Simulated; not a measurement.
# Al4K4O8, PBE: a self-consistent calculation at fixed positions

Program: an electronic-structure code (development build), plane waves with its own PAW datasets. The cell is strained, with displaced atoms. It was generated, and needn't be a real material.

## Input

Lengths are in Å, energies in eV and positions fractional. Keys for the starting density, mixing and convergence are left out.

```yaml
crystal:
  lattice:
    - [-4.179899, 7.973759, 4.191936]
    - [3.751342, 0.022228, 3.718922]
    - [3.831689, 3.841834, -0.058119]
  atoms:
    - { symbol: Al, position: [0.073934, 0.197668, 0.114545] }
    - { symbol: Al, position: [0.567438, 0.684406, 0.125312] }
    - { symbol: Al, position: [0.436365, 0.310422, 0.858799] }
    - { symbol: Al, position: [0.929323, 0.809107, 0.884809] }
    - { symbol: K, position: [0.184263, 0.557658, 0.394269] }
    - { symbol: K, position: [0.68714, 0.039498, 0.374141] }
    - { symbol: K, position: [0.302336, 0.935467, 0.638988] }
    - { symbol: K, position: [0.811033, 0.412758, 0.620506] }
    - { symbol: O, position: [0.99991, 0.978797, 0.013422] }
    - { symbol: O, position: [0.493235, 0.4961, 0.99835] }
    - { symbol: O, position: [0.256894, 0.24806, 0.999566] }
    - { symbol: O, position: [0.742885, 0.757934, 0.011729] }
    - { symbol: O, position: [0.999853, 0.004415, 0.478004] }
    - { symbol: O, position: [0.499344, 0.471385, 0.522326] }
    - { symbol: O, position: [0.011565, 0.523615, 0.976754] }
    - { symbol: O, position: [0.501944, 0.979884, 0.005677] }
kpoints:
  mp_grid: { grid: [2, 4, 4], shift: [0.0, 0.0, 0.5] }
magnetization:
  spin_polarized: false
scf:
  occupations: { method: fermi_dirac }
  lower_state_search: "off"
hamiltonian:
  pseudopotentials: { kind: paw }
  xc: pbe
basis:
  ecutwfc: 420
```

## Result

- Free energy: -12857.6247 eV per cell, -803.6015 eV per atom (its zero depends on the PAW datasets)
- Energy extrapolated to zero smearing: -12857.6247 eV per cell
- Valence electrons: 96
- k-points at the start of the run: 16
- Spin: not polarised

Electrons near each atom are the smooth valence density's integral over a sphere (radii in Å: Al 1.40, K 1.40, O 0.95). The spheres may overlap, only waves up to 11 Å⁻¹ are summed, and the values aren't ionic charges.

| Atom | Electrons |
|---|---|
| Al 1 | 5.32 |
| Al 2 | 5.66 |
| Al 3 | 6.17 |
| Al 4 | 5.27 |
| K 5 | 7.82 |
| K 6 | 7.82 |
| K 7 | 7.82 |
| K 8 | 7.82 |
| O 9 | 5.89 |
| O 10 | 5.87 |
| O 11 | 5.85 |
| O 12 | 5.86 |
| O 13 | 5.84 |
| O 14 | 5.94 |
| O 15 | 5.91 |
| O 16 | 5.92 |

Long-wave Fourier components of the smooth valence density, as the integral over the cell of the density times exp(-iG·r), in electrons:

| h k l | d, Å | Re | Im |
|---|---|---|---|
| 1 0 0 | 9.453 | -0.10 | -0.76 |
| 2 0 0 | 4.727 | 6.60 | -1.47 |
| 1 0 1 | 4.638 | 0.54 | -1.40 |
| 0 1 1 | 4.574 | 2.17 | 0.40 |
| 0 1 0 | 4.528 | 0.99 | 0.80 |
| 0 0 1 | 4.482 | 6.90 | 0.74 |
| 1 1 1 | 4.393 | -7.70 | 1.58 |
| 1 -1 0 | 4.358 | 7.30 | 0.26 |
| 2 0 1 | 3.904 | 0.90 | 0.06 |
| 1 -1 -1 | 3.889 | -0.01 | 2.03 |
| 1 1 0 | 3.855 | 0.14 | 2.68 |
| 1 0 -1 | 3.641 | -2.65 | 0.38 |
| 2 1 1 | 3.575 | -1.56 | 0.49 |
| 2 -1 0 | 3.560 | -3.37 | -0.87 |

This state isn't known to be the ground state.
